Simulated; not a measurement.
# CaS, HSE06: a self-consistent calculation at fixed positions

Program: an electronic-structure code (development build), plane waves with its own PAW datasets. The system is an isolated atom, molecule or cluster in a periodic box.

## Input

Lengths are in Å, energies in eV and positions fractional. Keys for the starting density, mixing and convergence are left out.

```yaml
crystal:
  lattice:
    - [12.622921, 0.0, 0.0]
    - [0.0, 11.308769, 0.0]
    - [0.0, 0.0, 11.236298]
  atoms:
    - { symbol: Ca, position: [0.415954752, 0.546468948, 0.524036485], spin: 2.0 }
    - { symbol: S, position: [0.584045248, 0.453531052, 0.475963515], spin: 0.0 }
kpoints:
  mp_grid: { grid: [1, 1, 1], shift: [0, 0, 0] }
magnetization:
  spin_polarized: true
scf:
  occupations: { method: fermi_dirac }
hamiltonian:
  pseudopotentials: { kind: paw }
  xc: hse06
basis:
  ecutwfc: 420
```

## Result

- Free energy: -2719.1430 eV per cell, -1359.5715 eV per atom (its zero depends on the PAW datasets)
- Energy extrapolated to zero smearing: -2719.1423 eV per cell
- Valence electrons: 16
- k-points at the start of the run: 1
- Spin: collinear, with every site's spin moment under 0.01 μB

Electrons near each atom are the smooth valence density's integral over a sphere (radii in Å: Ca 1.40, S 1.32). The spheres may overlap, only waves up to 11 Å⁻¹ are summed, and the values aren't ionic charges.

| Atom | Electrons |
|---|---|
| Ca 1 | 8.47 |
| S 2 | 5.17 |

Long-wave Fourier components of the smooth valence density, as its integral over the cell times exp(-iG·r), in electrons:

| h k l | d, Å | Re | Im |
|---|---|---|---|
| 1 0 0 | 12.623 | -13.3 | -1.08 |
| 0 1 0 | 11.309 | -14.5 | 0.64 |
| 0 0 1 | 11.236 | -15.0 | 0.34 |
| 1 1 0 | 8.423 | 14.1 | 0.57 |
| 1 -1 0 | 8.423 | 10.1 | 1.64 |
| 1 0 1 | 8.393 | 13.5 | 0.88 |
| 1 0 -1 | 8.393 | 11.4 | 1.45 |
| 0 1 1 | 7.971 | 13.0 | -1.03 |
| 0 1 -1 | 7.971 | 14.2 | -0.34 |
| 1 1 1 | 6.740 | -13.7 | -0.23 |
| 1 1 -1 | 6.740 | -12.8 | -0.97 |
| 1 -1 1 | 6.740 | -10.9 | -1.54 |
| 1 -1 -1 | 6.740 | -8.00 | -1.95 |
| 2 0 0 | 6.311 | 6.90 | 2.09 |

This state isn't known to be the ground state.
